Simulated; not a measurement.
# Zn11Y, a composed functional: a self-consistent calculation at fixed positions

Program: an electronic-structure code (development build), plane waves with its own PAW datasets. The cell is a crystal's, with a point defect. It was generated, and needn't be a real material.

## Input

Lengths are in Å, energies in eV and positions fractional. Keys for the starting density, mixing and convergence are left out.

```yaml
crystal:
  lattice:
    - [-0.013526, 0.023623, 5.254023]
    - [4.349494, -4.446525, 2.595261]
    - [4.438511, 4.522015, -2.618382]
  atoms:
    - { symbol: Zn, position: [0.007526, 0.352275, 0.347043] }
    - { symbol: Zn, position: [0.346701, 0.650409, 0.348199] }
    - { symbol: Zn, position: [0.994489, 0.645011, 0.651128] }
    - { symbol: Zn, position: [0.660488, 0.356191, 0.64365] }
    - { symbol: "Y", position: [0.003189, 0.998477, 0.990852] }
    - { symbol: Zn, position: [0.499442, 0.770747, 0.778765] }
    - { symbol: Zn, position: [0.282546, 0.217265, 0.784402] }
    - { symbol: Zn, position: [0.501323, 0.217471, 0.214003] }
    - { symbol: Zn, position: [0.703609, 0.794122, 0.212884] }
    - { symbol: Zn, position: [0.51309, 0.000322, 0.505139] }
    - { symbol: Zn, position: [0.483651, 0.51154, 0.022071] }
    - { symbol: Zn, position: [0.018607, 0.490675, 0.004558] }
kpoints:
  mp_grid: { grid: [4, 3, 3], shift: [0.5, 0.0, 0.0] }
magnetization:
  spin_polarized: false
scf:
  occupations: { method: methfessel_paxton, width: 0.1328 }
  lower_state_search: "off"
hamiltonian:
  pseudopotentials: { kind: paw }
  xc: { exchange: r2scan, correlation: pbesol }
basis:
  ecutwfc: 500
```

## Result

- Free energy: -40503.9743 eV per cell, -3375.3312 eV per atom (its zero depends on the PAW datasets)
- Energy extrapolated to zero smearing: -40503.9739 eV per cell
- Valence electrons: 143
- k-points at the start of the run: 18
- Spin: not polarised

Electrons near each atom are the smooth valence density's integral over a sphere (radii in Å: Zn 1.40, Y 1.40). The spheres may overlap, only waves up to 11 Å⁻¹ are summed, and the values aren't ionic charges.

| Atom | Electrons |
|---|---|
| Zn 1 | 11.17 |
| Zn 2 | 11.22 |
| Zn 3 | 11.19 |
| Zn 4 | 11.19 |
| Y 5 | 8.77 |
| Zn 6 | 11.25 |
| Zn 7 | 11.29 |
| Zn 8 | 11.33 |
| Zn 9 | 11.30 |
| Zn 10 | 11.31 |
| Zn 11 | 11.49 |
| Zn 12 | 11.48 |

Long-wave Fourier components of the smooth valence density, as its integral over the cell times exp(-iG·r), in electrons:

| h k l | d, Å | Re | Im |
|---|---|---|---|
| 0 0 1 | 6.338 | 3.30 | -1.22 |
| 0 1 0 | 6.231 | -19.4 | 0.32 |
| 1 0 0 | 4.554 | -18.6 | -1.59 |
| 1 0 -1 | 4.520 | 2.60 | -5.85 |
| 1 1 -1 | 4.518 | -0.04 | 1.54 |
| 1 1 0 | 4.499 | -18.6 | 0.50 |
| 0 1 -1 | 4.495 | -6.01 | -0.81 |
| 0 1 1 | 4.394 | -7.07 | 0.99 |
| 1 0 1 | 3.206 | 9.68 | -1.03 |
| 1 1 -2 | 3.189 | -4.91 | 2.48 |
| 1 -1 0 | 3.186 | -6.67 | 5.11 |
| 1 0 -2 | 3.171 | -7.80 | -4.30 |
| 0 0 2 | 3.169 | -11.2 | -4.16 |
| 1 1 1 | 3.168 | 12.2 | 0.06 |

This state isn't known to be the ground state.
